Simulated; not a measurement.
# Lu3PrBi2, r2SCAN: a self-consistent calculation at fixed positions

Program: an electronic-structure code (development build), plane waves with its own PAW datasets. The cell is a known structure type with other elements put in, then strained and with its atoms displaced. It was generated, and needn't be a real material.

## Input

Lengths are in Å, energies in eV and positions fractional. Keys for the starting density, mixing and convergence are left out.

```yaml
crystal:
  lattice:
    - [5.156893, -0.004373, 0.013817]
    - [-2.582233, 4.438752, -0.007026]
    - [0.02217, -0.000219, 8.247756]
  atoms:
    - { symbol: Lu, position: [0.356408, 0.675428, 0.635897] }
    - { symbol: Lu, position: [0.749751, 0.347585, 0.369664] }
    - { symbol: Lu, position: [0.969879, 0.986394, 0.518193] }
    - { symbol: Pr, position: [0.075694, 0.048536, 0.035052] }
    - { symbol: Bi, position: [0.341836, 0.6455, 0.219876] }
    - { symbol: Bi, position: [0.688973, 0.369266, 0.741822] }
kpoints:
  mp_grid: { grid: [4, 4, 3], shift: [0.0, 0.0, 0.0] }
magnetization:
  spin_polarized: false
scf:
  occupations: { method: fermi_dirac }
  lower_state_search: standard
hamiltonian:
  pseudopotentials: { kind: paw }
  xc: r2scan
basis:
  ecutwfc: 500
```

## Result

- Free energy: -76001.6845 eV per cell, -12666.9474 eV per atom (its zero depends on the PAW datasets)
- Energy extrapolated to zero smearing: -76001.4215 eV per cell
- Valence electrons: 118
- k-points at the start of the run: 26
- Spin: not polarised

Electrons near each atom are the smooth valence density's integral over a sphere (radii in Å: Lu 1.40, Pr 1.40, Bi 1.40). The spheres may overlap, only waves up to 11 Å⁻¹ are summed, and the values aren't ionic charges.

| Atom | Electrons |
|---|---|
| Lu 1 | 22.95 |
| Lu 2 | 22.96 |
| Lu 3 | 23.00 |
| Pr 4 | 10.35 |
| Bi 5 | 13.00 |
| Bi 6 | 12.99 |

Long-wave Fourier components of the smooth valence density, as its integral over the cell times exp(-iG·r), in electrons:

| h k l | d, Å | Re | Im |
|---|---|---|---|
| 0 0 1 | 8.248 | -41.9 | 0.94 |
| 1 -1 0 | 4.462 | -5.00 | 7.98 |
| 1 0 0 | 4.455 | 4.83 | 5.47 |
| 0 1 0 | 4.437 | -6.80 | 1.38 |
| 0 0 2 | 4.124 | 2.59 | -12.8 |
| 1 -1 1 | 3.932 | 0.37 | 0.01 |
| 1 0 1 | 3.928 | 1.58 | -19.3 |
| 1 -1 -1 | 3.917 | 7.53 | -10.1 |
| 1 0 -1 | 3.912 | -12.4 | -5.65 |
| 0 1 -1 | 3.907 | 10.7 | -3.95 |
| 0 1 1 | 3.907 | -9.93 | -1.21 |
| 1 -1 2 | 3.035 | 57.0 | -12.2 |
| 1 0 2 | 3.033 | -3.29 | 6.91 |
| 1 -1 -2 | 3.021 | 1.86 | 11.5 |

This state isn't known to be the ground state.
